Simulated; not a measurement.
# Pb2Ti2O6, r2SCAN +U: a self-consistent calculation at fixed positions

Program: an electronic-structure code (development build), plane waves with its own PAW datasets. The cell matches entry 9011190 of the Crystallography Open Database, at 0.980 times its volume per atom.

## Input

Lengths are in Å, energies in eV and positions fractional. Keys for the starting density, mixing and convergence are left out.

```yaml
crystal:
  lattice:
    - [3.86838902, 0.0, 0.0]
    - [0.0, 3.86838902, 0.0]
    - [0.0, 0.0, 8.28500673]
  atoms:
    - { symbol: Pb, position: [0.0, 0.0, 0.0] }
    - { symbol: Pb, position: [0.0, 0.0, 0.5] }
    - { symbol: Ti, position: [0.5, 0.5, 0.27] }
    - { symbol: Ti, position: [0.5, 0.5, 0.77] }
    - { symbol: O, position: [0.5, 0.5, 0.059] }
    - { symbol: O, position: [0.5, 0.5, 0.559] }
    - { symbol: O, position: [0.5, 0.0, 0.3105] }
    - { symbol: O, position: [0.5, 0.0, 0.8105] }
    - { symbol: O, position: [0.0, 0.5, 0.3105] }
    - { symbol: O, position: [0.0, 0.5, 0.8105] }
kpoints:
  mp_grid: { grid: [5, 5, 2], shift: [0.0, 0.0, 0.5] }
magnetization:
  spin_polarized: true
scf:
  occupations: { method: fermi_dirac }
hamiltonian:
  pseudopotentials: { kind: paw }
  xc: r2scan
  hubbard:
    projectors: all-electron-ortho-atomic
    sites: [{ species: Ti, l: d, u_eff: 1.77 }]
basis:
  ecutwfc: 500
```

## Result

- Free energy: -32268.7107 eV per cell, -3226.8711 eV per atom (its zero depends on the PAW datasets)
- Energy extrapolated to zero smearing: -32268.7107 eV per cell
- Valence electrons: 88
- k-points at the start of the run: 6
- Spin: collinear, with every site's spin moment under 0.01 μB

Electrons near each atom are the smooth valence density's integral over a sphere (radii in Å: Pb 1.40, Ti 1.40, O 0.95). The spheres may overlap, only waves up to 11 Å⁻¹ are summed, and the values aren't ionic charges.

| Atom | Electrons |
|---|---|
| Pb 1 | 11.86 |
| Pb 2 | 11.86 |
| Ti 3 | 12.10 |
| Ti 4 | 12.10 |
| O 5 | 5.76 |
| O 6 | 5.76 |
| O 7 | 5.78 |
| O 8 | 5.78 |
| O 9 | 5.78 |
| O 10 | 5.78 |

Long-wave Fourier components of the smooth valence density, as its integral over the cell times exp(-iG·r), in electrons:

| h k l | d, Å | Re | Im |
|---|---|---|---|
| 0 0 2 | 4.143 | -5.13 | 11.6 |
| 0 1 0 | 3.868 | -8.59 | 0.00 |
| 1 0 0 | 3.868 | -8.59 | 0.00 |
| 0 1 2 | 2.827 | 20.8 | 2.46 |
| 0 1 -2 | 2.827 | 20.8 | -2.46 |
| 1 0 2 | 2.827 | 20.8 | 2.46 |
| 1 0 -2 | 2.827 | 20.8 | -2.46 |
| 1 1 0 | 2.735 | 18.2 | 0.00 |
| 1 -1 0 | 2.735 | 18.2 | 0.00 |
| 1 1 2 | 2.283 | 15.7 | -12.2 |
| 1 1 -2 | 2.283 | 15.7 | 12.2 |
| 1 -1 2 | 2.283 | 15.7 | -12.2 |
| 1 -1 -2 | 2.283 | 15.7 | 12.2 |
| 0 0 4 | 2.071 | 19.0 | -24.1 |

This state isn't known to be the ground state.
